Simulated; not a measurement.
# S4Cr2Na2, PBE: a self-consistent calculation at fixed positions

Program: an electronic-structure code (development build), plane waves with its own PAW datasets. The cell is a crystal's, with a point defect. It was generated, and needn't be a real material.

## Input

Lengths are in Å, energies in eV and positions fractional. Keys for the starting density, mixing and convergence are left out.

```yaml
crystal:
  lattice:
    - [5.177159, 2.99587, 0.225297]
    - [-1.786769, 3.10161, 0.013181]
    - [-1.559136, 1.19358, 6.450648]
  atoms:
    - { symbol: S, position: [0.12931, 0.593993, 0.786878] }
    - { symbol: Cr, position: [0.639705, 0.073139, 0.810702] }
    - { symbol: S, position: [0.362916, 0.948943, 0.210105] }
    - { symbol: S, position: [0.871365, 0.409909, 0.220082] }
    - { symbol: Na, position: [0.264897, 0.232542, 0.531698] }
    - { symbol: Na, position: [0.750537, 0.715113, 0.490139] }
    - { symbol: Cr, position: [0.992074, 0.030769, 0.005015] }
    - { symbol: S, position: [0.510863, 0.511257, 0.021058] }
kpoints:
  mp_grid: { grid: [3, 5, 3], shift: [0.0, 0.5, 0.5] }
magnetization:
  spin_polarized: false
scf:
  occupations: { method: fermi_dirac }
  lower_state_search: "off"
hamiltonian:
  pseudopotentials: { kind: paw }
  xc: pbe
basis:
  ecutwfc: 420
```

## Result

- Free energy: -13334.6283 eV per cell, -1666.8285 eV per atom (its zero depends on the PAW datasets)
- Energy extrapolated to zero smearing: -13334.4784 eV per cell
- Valence electrons: 70
- k-points at the start of the run: 23
- Spin: not polarised

Electrons near each atom are the smooth valence density's integral over a sphere (radii in Å: S 1.32, Cr 1.40, Na 1.40). The spheres may overlap, only waves up to 11 Å⁻¹ are summed, and the values aren't ionic charges.

| Atom | Electrons |
|---|---|
| S 1 | 5.32 |
| Cr 2 | 13.29 |
| S 3 | 5.34 |
| S 4 | 5.37 |
| Na 5 | 8.45 |
| Na 6 | 8.46 |
| Cr 7 | 13.45 |
| S 8 | 5.41 |

Long-wave Fourier components of the smooth valence density, as the integral over the cell of the density times exp(-iG·r), in electrons:

| h k l | d, Å | Re | Im |
|---|---|---|---|
| 0 0 1 | 6.468 | 9.41 | 6.87 |
| 1 0 0 | 5.967 | 2.54 | 6.84 |
| 1 0 -1 | 4.569 | 9.22 | 7.29 |
| 1 0 1 | 4.223 | 2.50 | -1.01 |
| 0 1 1 | 3.456 | 14.3 | 2.79 |
| 0 1 0 | 3.443 | 13.0 | -5.26 |
| 0 0 2 | 3.234 | 10.6 | 2.68 |
| 1 -1 -1 | 3.015 | -0.18 | 11.7 |
| 1 1 0 | 3.013 | -5.43 | 3.44 |
| 2 0 0 | 2.983 | -3.86 | -4.76 |
| 1 1 1 | 2.967 | 7.51 | 0.35 |
| 1 -1 0 | 2.952 | 8.72 | 2.01 |
| 1 0 -2 | 2.942 | 16.6 | 0.63 |
| 2 0 -1 | 2.794 | 8.33 | -0.89 |

This state isn't known to be the ground state. Spin polarisation was switched off, and a magnetic state may lie much lower.
